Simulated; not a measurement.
# Au2Sb4La2, PBE: a self-consistent calculation at fixed positions

Program: an electronic-structure code (development build), plane waves with its own PAW datasets. The cell is strained, with displaced atoms. It was generated, and needn't be a real material.

## Input

Lengths are in Å, energies in eV and positions fractional. Keys for the starting density, mixing and convergence are left out.

```yaml
crystal:
  lattice:
    - [4.52156, -0.021896, -0.008811]
    - [-0.021896, 4.496865, 0.013499]
    - [-0.02072, 0.031746, 10.648969]
  atoms:
    - { symbol: Au, position: [0.729562, 0.228779, 0.000697] }
    - { symbol: Au, position: [0.267049, 0.743198, 0.002199] }
    - { symbol: Sb, position: [0.249133, 0.239318, 0.164941] }
    - { symbol: Sb, position: [0.755566, 0.747466, 0.828718] }
    - { symbol: La, position: [0.259735, 0.256679, 0.758878] }
    - { symbol: La, position: [0.753156, 0.738416, 0.252729] }
    - { symbol: Sb, position: [0.756736, 0.267783, 0.504512] }
    - { symbol: Sb, position: [0.255364, 0.739018, 0.497462] }
kpoints:
  mp_grid: { grid: [4, 4, 2], shift: [0.0, 0.0, 0.0] }
magnetization:
  spin_polarized: false
scf:
  occupations: { method: fermi_dirac, width: 0.0525 }
  lower_state_search: "off"
hamiltonian:
  pseudopotentials: { kind: paw }
  xc: pbe
basis:
  ecutwfc: 420
```

## Result

- Free energy: -64742.9249 eV per cell, -8092.8656 eV per atom (its zero depends on the PAW datasets)
- Energy extrapolated to zero smearing: -64742.9150 eV per cell
- Valence electrons: 120
- k-points at the start of the run: 20
- Spin: not polarised

Electrons near each atom are the smooth valence density's integral over a sphere (radii in Å: Au 1.40, Sb 1.40, La 1.40). The spheres may overlap, only waves up to 11 Å⁻¹ are summed, and the values aren't ionic charges.

| Atom | Electrons |
|---|---|
| Au 1 | 17.85 |
| Au 2 | 17.85 |
| Sb 3 | 13.19 |
| Sb 4 | 13.17 |
| La 5 | 8.19 |
| La 6 | 8.18 |
| Sb 7 | 13.04 |
| Sb 8 | 13.04 |

Long-wave Fourier components of the smooth valence density, as its integral over the cell times exp(-iG·r), in electrons:

| h k l | d, Å | Re | Im |
|---|---|---|---|
| 0 0 1 | 10.649 | 22.3 | 0.11 |
| 0 0 2 | 5.324 | 29.0 | -0.28 |
| 1 0 0 | 4.521 | -3.28 | -0.04 |
| 0 1 0 | 4.497 | -0.90 | 0.18 |
| 1 0 -1 | 4.168 | 4.31 | -0.70 |
| 1 0 1 | 4.156 | -11.0 | -1.03 |
| 0 1 1 | 4.151 | -2.80 | -1.38 |
| 0 1 -1 | 4.134 | 10.0 | -0.12 |
| 0 0 3 | 3.550 | -14.0 | -1.50 |
| 1 0 -2 | 3.453 | 12.9 | -0.96 |
| 0 1 2 | 3.446 | -17.3 | -1.26 |
| 1 0 2 | 3.440 | -18.8 | -0.51 |
| 0 1 -2 | 3.425 | 16.7 | 0.18 |
| 1 -1 0 | 3.204 | -15.8 | 0.68 |

This state isn't known to be the ground state.
